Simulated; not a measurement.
# Pr2S8Ge2K2, PBE: a self-consistent calculation at fixed positions

Program: an electronic-structure code (development build), plane waves with its own PAW datasets. The cell is a known structure type with other elements put in, at an estimated volume. It was generated, and needn't be a real material.

## Input

Lengths are in Å, energies in eV and positions fractional. Keys for the starting density, mixing and convergence are left out.

```yaml
crystal:
  lattice:
    - [6.523024, 0.0, 0.0]
    - [0.0, 6.697372, 0.0]
    - [-2.675395, 0.0, 8.157897]
  atoms:
    - { symbol: Pr, position: [0.2317, 0.9997, 0.55344] }
    - { symbol: Pr, position: [0.7683, 0.4997, 0.44656] }
    - { symbol: S, position: [0.0097, 0.2588, 0.28353] }
    - { symbol: S, position: [0.9903, 0.7588, 0.71647] }
    - { symbol: S, position: [0.0327, 0.275, 0.73059] }
    - { symbol: S, position: [0.9673, 0.775, 0.26941] }
    - { symbol: S, position: [0.4148, 0.5346, 0.15133] }
    - { symbol: S, position: [0.5852, 0.0346, 0.84867] }
    - { symbol: S, position: [0.5771, 0.0852, 0.42233] }
    - { symbol: S, position: [0.4229, 0.5852, 0.57767] }
    - { symbol: Ge, position: [0.2168, 0.532, 0.3182] }
    - { symbol: Ge, position: [0.7832, 0.032, 0.6818] }
    - { symbol: K, position: [0.2576, 0.0114, 0.0624] }
    - { symbol: K, position: [0.7424, 0.5114, 0.9376] }
kpoints:
  mp_grid: { grid: [3, 3, 3], shift: [0.0, 0.5, 0.0] }
magnetization:
  spin_polarized: false
scf:
  occupations: { method: gaussian, width: 0.1937 }
  lower_state_search: "off"
hamiltonian:
  pseudopotentials: { kind: paw }
  xc: pbe
basis:
  ecutwfc: 420
```

## Result

- Free energy: -32767.1411 eV per cell, -2340.5101 eV per atom (its zero depends on the PAW datasets)
- Energy extrapolated to zero smearing: -32766.7592 eV per cell
- Valence electrons: 120
- k-points at the start of the run: 10
- Spin: not polarised

Electrons near each atom are the smooth valence density's integral over a sphere (radii in Å: Pr 1.40, S 1.32, Ge 1.40, K 1.40). The spheres may overlap, only waves up to 11 Å⁻¹ are summed, and the values aren't ionic charges.

| Atom | Electrons |
|---|---|
| Pr 1 | 10.36 |
| Pr 2 | 10.36 |
| S 3 | 5.38 |
| S 4 | 5.38 |
| S 5 | 5.37 |
| S 6 | 5.37 |
| S 7 | 5.35 |
| S 8 | 5.35 |
| S 9 | 5.37 |
| S 10 | 5.37 |
| Ge 11 | 13.39 |
| Ge 12 | 13.39 |
| K 13 | 7.82 |
| K 14 | 7.82 |

Long-wave Fourier components of the smooth valence density, as its integral over the cell times exp(-iG·r), in electrons:

| h k l | d, Å | Re | Im |
|---|---|---|---|
| 0 0 1 | 8.158 | -24.1 | 0.00 |
| 1 0 0 | 6.198 | 9.10 | 0.00 |
| 1 0 -1 | 5.900 | 16.2 | 0.00 |
| 0 1 1 | 5.176 | 3.41 | 24.8 |
| 0 1 -1 | 5.176 | -3.41 | -24.8 |
| 1 1 0 | 4.549 | 4.30 | -0.34 |
| 1 -1 0 | 4.549 | -4.30 | -0.34 |
| 1 1 -1 | 4.427 | -4.89 | -7.38 |
| 1 -1 -1 | 4.427 | 4.89 | -7.38 |
| 1 0 1 | 4.328 | -24.8 | 0.00 |
| 0 0 2 | 4.079 | -6.16 | 0.00 |
| 1 0 -2 | 4.033 | -8.94 | 0.00 |
| 1 1 1 | 3.635 | -2.20 | -4.67 |
| 1 -1 1 | 3.635 | 2.20 | -4.67 |

This state isn't known to be the ground state.
